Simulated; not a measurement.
# SnAuS4Cu2, a composed functional: a self-consistent calculation at fixed positions

Program: an electronic-structure code (development build), plane waves with its own PAW datasets. The cell is a known structure type with other elements put in, at an estimated volume. It was generated, and needn't be a real material.

## Input

Lengths are in Å, energies in eV and positions fractional. Keys for the starting density, mixing and convergence are left out.

```yaml
crystal:
  lattice:
    - [0.0, 5.509969, 0.0]
    - [5.509969, 0.0, 0.0]
    - [2.754985, 2.754985, -5.508846]
  atoms:
    - { symbol: Sn, position: [0.5, 0.5, 0.0] }
    - { symbol: Au, position: [0.0, 0.0, 0.0] }
    - { symbol: S, position: [0.3753, 0.3753, 0.7336] }
    - { symbol: S, position: [0.6247, 0.1089, 0.2664] }
    - { symbol: S, position: [0.8911, 0.8911, 0.7336] }
    - { symbol: S, position: [0.1089, 0.6247, 0.2664] }
    - { symbol: Cu, position: [0.75, 0.25, 0.5] }
    - { symbol: Cu, position: [0.25, 0.75, 0.5] }
kpoints:
  mp_grid: { grid: [4, 4, 3], shift: [0.5, 0.5, 0.0] }
magnetization:
  spin_polarized: false
scf:
  occupations: { method: fermi_dirac }
  lower_state_search: "off"
hamiltonian:
  pseudopotentials: { kind: paw }
  xc:
    exchange: { pbe: { weight: 1.0, kappa: 0.77, mu: 0.1737 } }
    correlation: lyp
basis:
  ecutwfc: 420
```

## Result

- Free energy: -35829.3818 eV per cell, -4478.6727 eV per atom (its zero depends on the PAW datasets)
- Energy extrapolated to zero smearing: -35829.3171 eV per cell
- Valence electrons: 95
- k-points at the start of the run: 16
- Spin: not polarised

Electrons near each atom are the smooth valence density's integral over a sphere (radii in Å: Sn 1.40, Au 1.40, S 1.32, Cu 1.40). The spheres may overlap, only waves up to 11 Å⁻¹ are summed, and the values aren't ionic charges.

| Atom | Electrons |
|---|---|
| Sn 1 | 12.27 |
| Au 2 | 18.03 |
| S 3 | 5.43 |
| S 4 | 5.43 |
| S 5 | 5.43 |
| S 6 | 5.43 |
| Cu 7 | 18.65 |
| Cu 8 | 18.65 |

Long-wave Fourier components of the smooth valence density, as its integral over the cell times exp(-iG·r), in electrons:

| h k l | d, Å | Re | Im |
|---|---|---|---|
| 0 0 1 | 5.509 | -8.95 | 0.00 |
| 0 1 0 | 4.928 | 5.29 | 0.00 |
| 0 1 1 | 4.928 | 5.29 | 0.00 |
| 1 0 0 | 4.928 | 5.29 | 0.00 |
| 1 0 1 | 4.928 | 5.29 | 0.00 |
| 1 1 1 | 3.896 | -8.30 | 0.00 |
| 1 -1 0 | 3.896 | -8.30 | 0.00 |
| 1 1 0 | 3.181 | 50.6 | 11.4 |
| 1 -1 1 | 3.181 | 50.6 | 11.4 |
| 1 -1 -1 | 3.181 | 50.6 | -11.4 |
| 1 1 2 | 3.181 | 50.6 | -11.4 |
| 0 1 2 | 3.056 | 3.31 | 0.00 |
| 0 1 -1 | 3.056 | 3.31 | 0.00 |
| 1 0 2 | 3.056 | 3.31 | 0.00 |

This state isn't known to be the ground state.
